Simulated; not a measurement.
# La2Se6Yb2, PBE: a self-consistent calculation at fixed positions

Program: an electronic-structure code (development build), plane waves with its own PAW datasets. The cell is strained, with displaced atoms. It was generated, and needn't be a real material.

## Input

Lengths are in Å, energies in eV and positions fractional. Keys for the starting density, mixing and convergence are left out.

```yaml
crystal:
  lattice:
    - [3.911993, 0.010091, 0.076372]
    - [1.939731, -6.467823, 0.096922]
    - [-0.186755, 0.089104, -10.163174]
  atoms:
    - { symbol: La, position: [0.759762, 0.508558, 0.748455] }
    - { symbol: La, position: [0.251673, 0.504556, 0.243864] }
    - { symbol: Se, position: [0.077875, 0.833663, 0.757777] }
    - { symbol: Se, position: [0.912387, 0.169195, 0.248381] }
    - { symbol: Yb, position: [0.999611, 4.7e-05, 0.003599] }
    - { symbol: Yb, position: [0.015067, 0.989911, 0.496237] }
    - { symbol: Se, position: [0.366123, 0.29404, 0.938407] }
    - { symbol: Se, position: [0.641014, 0.71762, 0.446044] }
    - { symbol: Se, position: [0.641157, 0.707576, 0.054871] }
    - { symbol: Se, position: [0.341047, 0.276513, 0.556995] }
kpoints:
  mp_grid: { grid: [5, 3, 2], shift: [0.0, 0.5, 0.0] }
magnetization:
  spin_polarized: false
scf:
  occupations: { method: fermi_dirac }
  lower_state_search: "off"
hamiltonian:
  pseudopotentials: { kind: paw }
  xc: pbe
basis:
  ecutwfc: 420
```

## Result

- Free energy: -72921.9933 eV per cell, -7292.1993 eV per atom (its zero depends on the PAW datasets)
- Energy extrapolated to zero smearing: -72921.7985 eV per cell
- Valence electrons: 166
- k-points at the start of the run: 16
- Spin: not polarised

Electrons near each atom are the smooth valence density's integral over a sphere (radii in Å: La 1.40, Se 1.40, Yb 1.40). The spheres may overlap, only waves up to 11 Å⁻¹ are summed, and the values aren't ionic charges.

| Atom | Electrons |
|---|---|
| La 1 | 8.20 |
| La 2 | 8.18 |
| Se 3 | 15.18 |
| Se 4 | 15.17 |
| Yb 5 | 22.11 |
| Yb 6 | 22.14 |
| Se 7 | 15.09 |
| Se 8 | 15.17 |
| Se 9 | 15.12 |
| Se 10 | 15.11 |

Long-wave Fourier components of the smooth valence density, as its integral over the cell times exp(-iG·r), in electrons:

| h k l | d, Å | Re | Im |
|---|---|---|---|
| 0 0 1 | 10.156 | 1.00 | -0.17 |
| 0 1 0 | 6.472 | 27.6 | 1.86 |
| 0 1 -1 | 5.503 | 3.60 | 0.22 |
| 0 1 1 | 5.414 | -7.50 | -1.43 |
| 0 0 2 | 5.078 | 40.4 | 0.87 |
| 0 1 -2 | 4.030 | 29.3 | 1.24 |
| 0 1 2 | 3.961 | 26.9 | 2.40 |
| 1 0 0 | 3.749 | 27.7 | -1.49 |
| 1 1 0 | 3.737 | 26.6 | -0.94 |
| 1 1 -1 | 3.555 | 18.9 | 5.10 |
| 1 0 -1 | 3.553 | -15.6 | 2.74 |
| 1 0 1 | 3.482 | 14.4 | 2.13 |
| 1 1 1 | 3.461 | -11.8 | -0.01 |
| 0 0 3 | 3.385 | -3.66 | -1.37 |

This state isn't known to be the ground state.
